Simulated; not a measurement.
# Ag3Sb3Rh6, r2SCAN: a self-consistent calculation at fixed positions

Program: an electronic-structure code (development build), plane waves with its own PAW datasets. The cell is a known structure type with other elements put in, at an estimated volume. It was generated, and needn't be a real material.

## Input

Lengths are in Å, energies in eV and positions fractional. Keys for the starting density, mixing and convergence are left out.

```yaml
crystal:
  lattice:
    - [1.935269, 3.351984, 0.0]
    - [-1.935269, 3.351984, 0.0]
    - [0.0, 0.0, 17.975308]
  atoms:
    - { symbol: Ag, position: [0.0, 0.0, 0.5] }
    - { symbol: Ag, position: [0.33333, 0.33334, 0.66667] }
    - { symbol: Ag, position: [0.66667, 0.66666, 0.33333] }
    - { symbol: Sb, position: [0.0, 0.0, 0.0] }
    - { symbol: Sb, position: [0.33333, 0.33334, 0.163] }
    - { symbol: Sb, position: [0.66667, 0.66666, 0.837] }
    - { symbol: Rh, position: [0.0, 0.0, 0.25] }
    - { symbol: Rh, position: [0.0, 0.0, 0.75] }
    - { symbol: Rh, position: [0.33333, 0.33334, 0.417] }
    - { symbol: Rh, position: [0.66667, 0.66666, 0.583] }
    - { symbol: Rh, position: [0.33333, 0.33334, 0.917] }
    - { symbol: Rh, position: [0.66667, 0.66666, 0.083] }
kpoints:
  mp_grid: { grid: [5, 5, 1], shift: [0.0, 0.0, 0.0] }
magnetization:
  spin_polarized: false
scf:
  occupations: { method: cold, width: 0.2415 }
  lower_state_search: "off"
hamiltonian:
  pseudopotentials: { kind: paw }
  xc: r2scan
basis:
  ecutwfc: 500
```

## Result

- Free energy: -80796.0064 eV per cell, -6733.0005 eV per atom (its zero depends on the PAW datasets)
- Energy extrapolated to zero smearing: -80796.0743 eV per cell
- Valence electrons: 204
- k-points at the start of the run: 5
- Spin: not polarised

Electrons near each atom are the smooth valence density's integral over a sphere (radii in Å: Ag 1.40, Sb 1.40, Rh 1.40). The spheres may overlap, only waves up to 11 Å⁻¹ are summed, and the values aren't ionic charges.

| Atom | Electrons |
|---|---|
| Ag 1 | 18.14 |
| Ag 2 | 18.16 |
| Ag 3 | 18.16 |
| Sb 4 | 13.24 |
| Sb 5 | 13.20 |
| Sb 6 | 13.20 |
| Rh 7 | 16.18 |
| Rh 8 | 16.18 |
| Rh 9 | 16.04 |
| Rh 10 | 16.04 |
| Rh 11 | 16.45 |
| Rh 12 | 16.45 |

Long-wave Fourier components of the smooth valence density, as its integral over the cell times exp(-iG·r), in electrons:

| h k l | d, Å | Re | Im |
|---|---|---|---|
| 0 0 1 | 17.975 | -7.52 | 0.00 |
| 0 0 2 | 8.988 | 1.36 | 0.00 |
| 0 0 3 | 5.992 | 4.25 | 0.00 |
| 0 0 4 | 4.494 | -1.37 | 0.00 |
| 0 0 5 | 3.595 | -10.1 | 0.00 |
| 0 1 1 | 3.295 | 3.97 | 0.00 |
| 0 1 -1 | 3.295 | -8.32 | 0.00 |
| 1 1 1 | 3.295 | -8.32 | 0.00 |
| 1 1 -1 | 3.295 | 3.97 | 0.00 |
| 1 0 1 | 3.295 | 3.97 | 0.00 |
| 1 0 -1 | 3.295 | -8.32 | 0.00 |
| 0 1 2 | 3.141 | -0.87 | 0.00 |
| 0 1 -2 | 3.141 | -0.30 | 0.00 |
| 1 1 2 | 3.141 | -0.30 | 0.00 |

This state isn't known to be the ground state.
